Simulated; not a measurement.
# Ba2CaRuO6, PBEsol: a self-consistent calculation at fixed positions

Program: an electronic-structure code (development build), plane waves with its own PAW datasets. The cell is a known structure type with other elements put in, then strained and with its atoms displaced. It was generated, and needn't be a real material.

## Input

Lengths are in Å, energies in eV and positions fractional. Keys for the starting density, mixing and convergence are left out.

```yaml
crystal:
  lattice:
    - [0.004045, 4.21516, 4.235492]
    - [4.191278, 0.033129, 4.206408]
    - [4.20822, 4.203018, 0.016187]
  atoms:
    - { symbol: Ba, position: [0.246811, 0.269833, 0.215377] }
    - { symbol: Ba, position: [0.735984, 0.748958, 0.751765] }
    - { symbol: Ca, position: [0.486273, 0.505395, 0.503602] }
    - { symbol: Ru, position: [0.00468, 0.009022, 0.987222] }
    - { symbol: O, position: [0.76575, 0.226141, 0.229326] }
    - { symbol: O, position: [0.236217, 0.768508, 0.240151] }
    - { symbol: O, position: [0.226364, 0.778494, 0.767046] }
    - { symbol: O, position: [0.765895, 0.231964, 0.754165] }
    - { symbol: O, position: [0.219243, 0.223626, 0.787592] }
    - { symbol: O, position: [0.757211, 0.773699, 0.249745] }
kpoints:
  mp_grid: { grid: [4, 4, 4], shift: [0.5, 0.0, 0.0] }
magnetization:
  spin_polarized: false
scf:
  occupations: { method: gaussian, width: 0.2043 }
  lower_state_search: "off"
hamiltonian:
  pseudopotentials: { kind: paw }
  xc: pbesol
basis:
  ecutwfc: 420
```

## Result

- Free energy: -22707.4591 eV per cell, -2270.7459 eV per atom (its zero depends on the PAW datasets)
- Energy extrapolated to zero smearing: -22707.3759 eV per cell
- Valence electrons: 82
- k-points at the start of the run: 32
- Spin: not polarised

Electrons near each atom are the smooth valence density's integral over a sphere (radii in Å: Ba 1.40, Ca 1.40, Ru 1.40, O 0.95). The spheres may overlap, only waves up to 11 Å⁻¹ are summed, and the values aren't ionic charges.

| Atom | Electrons |
|---|---|
| Ba 1 | 7.35 |
| Ba 2 | 7.35 |
| Ca 3 | 8.88 |
| Ru 4 | 16.06 |
| O 5 | 5.62 |
| O 6 | 5.61 |
| O 7 | 5.65 |
| O 8 | 5.61 |
| O 9 | 5.70 |
| O 10 | 5.58 |

Long-wave Fourier components of the smooth valence density, as its integral over the cell times exp(-iG·r), in electrons:

| h k l | d, Å | Re | Im |
|---|---|---|---|
| 1 1 1 | 4.871 | 8.47 | -0.30 |
| 1 0 0 | 4.865 | 8.21 | -0.86 |
| 0 0 1 | 4.846 | 9.39 | 1.09 |
| 0 1 0 | 4.820 | 8.85 | -0.34 |
| 1 1 0 | 4.213 | 18.9 | -1.40 |
| 0 1 1 | 4.198 | 18.8 | -1.56 |
| 1 0 1 | 4.192 | 18.6 | -0.87 |
| 2 1 1 | 2.988 | 13.0 | 1.42 |
| 1 0 -1 | 2.978 | 13.2 | -2.73 |
| 1 1 2 | 2.974 | 12.7 | 0.18 |
| 1 2 1 | 2.969 | 13.5 | -0.09 |
| 1 -1 0 | 2.959 | 13.0 | 1.98 |
| 0 1 -1 | 2.956 | 12.8 | -3.53 |
| 2 1 0 | 2.547 | 1.91 | -2.06 |

This state isn't known to be the ground state.
